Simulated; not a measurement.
# Rb2O4H6, a composed functional: a self-consistent calculation at fixed positions

Program: an electronic-structure code (development build), plane waves with its own PAW datasets. The cell is a known structure type with other elements put in, at an estimated volume, with no exact symmetry. It was generated, and needn't be a real material.

## Input

Lengths are in Å, energies in eV and positions fractional. Keys for the starting density, mixing and convergence are left out.

```yaml
crystal:
  lattice:
    - [0.03703157, 4.23759887, -0.04377998]
    - [4.10357957, 0.03703157, -0.04571843]
    - [2.15100173, 2.21459012, -7.32840868]
  atoms:
    - { symbol: Rb, position: [0.897443, 0.139657, 0.740155] }
    - { symbol: Rb, position: [0.142367, 0.848492, 0.239583] }
    - { symbol: O, position: [0.720989, 0.427799, 0.088114] }
    - { symbol: O, position: [0.434602, 0.70737, 0.598182] }
    - { symbol: O, position: [0.282977, 0.529448, 0.905322] }
    - { symbol: O, position: [0.523158, 0.295817, 0.409019] }
    - { symbol: H, position: [0.613452, 0.377246, 0.233113] }
    - { symbol: H, position: [0.414658, 0.647399, 0.743086] }
    - { symbol: H, position: [0.464302, 0.506324, 0.99468] }
    - { symbol: H, position: [0.455466, 0.972863, 0.497651] }
    - { symbol: H, position: [0.006595, 0.521103, 0.003172] }
    - { symbol: H, position: [0.488661, 0.506946, 0.499976] }
kpoints:
  mp_grid: { grid: [5, 5, 3], shift: [0.5, 0.5, 0.0] }
magnetization:
  spin_polarized: false
scf:
  occupations: { method: gaussian, width: 0.2668 }
  lower_state_search: "off"
hamiltonian:
  pseudopotentials: { kind: paw }
  xc: { exchange: r2scan, correlation: pbe }
basis:
  ecutwfc: 500
```

## Result

- Free energy: -8928.6464 eV per cell, -744.0539 eV per atom (its zero depends on the PAW datasets)
- Energy extrapolated to zero smearing: -8928.6464 eV per cell
- Valence electrons: 48
- k-points at the start of the run: 38
- Spin: not polarised

Electrons near each atom are the smooth valence density's integral over a sphere (radii in Å: Rb 1.40, O 0.95, H 0.66). The spheres may overlap, only waves up to 11 Å⁻¹ are summed, and the values aren't ionic charges.

| Atom | Electrons |
|---|---|
| Rb 1 | 7.47 |
| Rb 2 | 7.47 |
| O 3 | 5.91 |
| O 4 | 5.99 |
| O 5 | 5.92 |
| O 6 | 5.84 |
| H 7 | 0.97 |
| H 8 | 1.00 |
| H 9 | 0.73 |
| H 10 | 0.84 |
| H 11 | 0.84 |
| H 12 | 0.74 |

Long-wave Fourier components of the smooth valence density, as its integral over the cell times exp(-iG·r), in electrons:

| h k l | d, Å | Re | Im |
|---|---|---|---|
| 0 0 1 | 7.281 | 0.19 | 0.37 |
| 1 0 1 | 4.090 | 8.16 | 1.71 |
| 1 0 0 | 4.045 | -6.44 | -2.59 |
| 0 1 1 | 3.971 | -6.79 | -0.53 |
| 0 1 0 | 3.926 | -8.14 | -0.86 |
| 0 0 2 | 3.641 | -0.94 | -1.45 |
| 1 0 2 | 3.225 | -4.73 | -0.64 |
| 0 1 2 | 3.168 | -4.51 | -2.22 |
| 1 0 -1 | 3.160 | 5.87 | 0.18 |
| 0 1 -1 | 3.100 | -5.74 | -0.52 |
| 1 1 1 | 2.973 | 1.22 | 0.25 |
| 1 -1 0 | 2.922 | -1.90 | 0.40 |
| 1 1 2 | 2.782 | -18.5 | -1.49 |
| 1 1 0 | 2.724 | 16.8 | 0.28 |

This state isn't known to be the ground state.
